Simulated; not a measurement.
# O2Sm2Zr, r2SCAN: a self-consistent calculation at fixed positions

Program: an electronic-structure code (development build), plane waves with its own PAW datasets. The cell is a known structure type with other elements put in, at an estimated volume. It was generated, and needn't be a real material.

## Input

Lengths are in Å, energies in eV and positions fractional. Keys for the starting density, mixing and convergence are left out.

```yaml
crystal:
  lattice:
    - [0.0, 3.798298, 0.0]
    - [3.798298, 0.0, 0.0]
    - [1.899149, 1.899149, -6.010988]
  atoms:
    - { symbol: O, position: [0.25, 0.75, 0.5] }
    - { symbol: O, position: [0.75, 0.25, 0.5] }
    - { symbol: Sm, position: [0.33996, 0.33996, 0.32008] }
    - { symbol: Sm, position: [0.66004, 0.66004, 0.67992] }
    - { symbol: Zr, position: [0.0, 0.0, 0.0] }
kpoints:
  mp_grid: { grid: [5, 5, 3], shift: [0.0, 0.0, 0.0] }
magnetization:
  spin_polarized: false
scf:
  occupations: { method: fermi_dirac }
  lower_state_search: standard
hamiltonian:
  pseudopotentials: { kind: paw }
  xc: r2scan
basis:
  ecutwfc: 500
```

## Result

- Free energy: -21841.9944 eV per cell, -4368.3989 eV per atom (its zero depends on the PAW datasets)
- Energy extrapolated to zero smearing: -21841.8648 eV per cell
- Valence electrons: 56
- k-points at the start of the run: 38 (the crystal's symmetry wasn't imposed)
- Spin: not polarised

Electrons near each atom are the smooth valence density's integral over a sphere (radii in Å: O 0.95, Sm 1.40, Zr 1.40). The spheres may overlap, only waves up to 11 Å⁻¹ are summed, and the values aren't ionic charges.

| Atom | Electrons |
|---|---|
| O 1 | 5.83 |
| O 2 | 5.83 |
| Sm 3 | 14.11 |
| Sm 4 | 14.11 |
| Zr 5 | 9.96 |

Long-wave Fourier components of the smooth valence density, as its integral over the cell times exp(-iG·r), in electrons:

| h k l | d, Å | Re | Im |
|---|---|---|---|
| 0 0 1 | 6.011 | -12.7 | 0.00 |
| 0 1 0 | 3.622 | -3.95 | 0.00 |
| 1 0 0 | 3.622 | -3.95 | 0.00 |
| 0 1 1 | 3.622 | -3.95 | 0.00 |
| 1 0 1 | 3.622 | -3.95 | 0.00 |
| 0 0 2 | 3.006 | 4.19 | 0.00 |
| 0 1 -1 | 2.757 | 21.1 | -0.01 |
| 1 0 -1 | 2.757 | 21.1 | 0.00 |
| 0 1 2 | 2.757 | 21.1 | -0.01 |
| 1 0 2 | 2.757 | 21.1 | 0.00 |
| 1 1 1 | 2.686 | 12.0 | 0.04 |
| 1 -1 0 | 2.686 | 12.0 | -0.04 |
| 1 1 0 | 2.452 | 6.31 | 0.00 |
| 1 -1 1 | 2.452 | 6.31 | 0.00 |

This state isn't known to be the ground state.
